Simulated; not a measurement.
# PLiS4Zn, r2SCAN: a self-consistent calculation at fixed positions

Program: an electronic-structure code (development build), plane waves with its own PAW datasets. The cell is strained, with displaced atoms. It was generated, and needn't be a real material.

## Input

Lengths are in Å, energies in eV and positions fractional. Keys for the starting density, mixing and convergence are left out.

```yaml
crystal:
  lattice:
    - [0.003116, 5.571658, 0.034348]
    - [5.618314, 0.003116, 0.016223]
    - [2.798113, 2.760707, -4.257848]
  atoms:
    - { symbol: P, position: [0.758037, 0.256751, 0.487956] }
    - { symbol: Li, position: [0.498788, 0.497779, 0.993552] }
    - { symbol: S, position: [0.414766, 0.907874, 0.732302] }
    - { symbol: S, position: [0.075654, 0.153435, 0.277891] }
    - { symbol: S, position: [0.859665, 0.350221, 0.725648] }
    - { symbol: S, position: [0.646455, 0.580417, 0.267347] }
    - { symbol: Zn, position: [0.006322, 0.001149, 0.00772] }
kpoints:
  mp_grid: { grid: [4, 4, 4], shift: [0.0, 0.5, 0.5] }
magnetization:
  spin_polarized: false
scf:
  occupations: { method: fermi_dirac }
  lower_state_search: "off"
hamiltonian:
  pseudopotentials: { kind: paw }
  xc: r2scan
basis:
  ecutwfc: 500
```

## Result

- Free energy: -7918.1765 eV per cell, -1131.1681 eV per atom (its zero depends on the PAW datasets)
- Energy extrapolated to zero smearing: -7918.1765 eV per cell
- Valence electrons: 44
- k-points at the start of the run: 32
- Spin: not polarised

Electrons near each atom are the smooth valence density's integral over a sphere (radii in Å: P 1.39, Li 1.40, S 1.32, Zn 1.40). The spheres may overlap, only waves up to 11 Å⁻¹ are summed, and the values aren't ionic charges.

| Atom | Electrons |
|---|---|
| P 1 | 6.07 |
| Li 2 | 3.22 |
| S 3 | 5.53 |
| S 4 | 5.74 |
| S 5 | 5.62 |
| S 6 | 5.63 |
| Zn 7 | 11.48 |

Long-wave Fourier components of the smooth valence density, as the integral over the cell of the density times exp(-iG·r), in electrons:

| h k l | d, Å | Re | Im |
|---|---|---|---|
| 0 1 0 | 4.710 | 7.37 | -5.76 |
| 1 0 0 | 4.697 | 8.14 | 5.24 |
| 0 1 1 | 4.685 | 7.28 | 5.47 |
| 1 0 1 | 4.644 | 7.74 | -6.46 |
| 0 0 1 | 4.283 | 6.88 | -0.56 |
| 1 1 1 | 3.958 | 8.54 | -0.49 |
| 1 -1 0 | 3.954 | 8.31 | 0.33 |
| 1 1 0 | 2.926 | 11.9 | -10.3 |
| 1 -1 -1 | 2.912 | 11.7 | 9.16 |
| 1 -1 1 | 2.898 | 11.5 | -9.96 |
| 1 1 2 | 2.888 | 11.5 | 8.44 |
| 0 2 1 | 2.809 | 2.89 | -0.59 |
| 2 0 1 | 2.786 | 2.71 | -1.05 |
| 1 0 -1 | 2.554 | 5.45 | 0.05 |

This state isn't known to be the ground state.
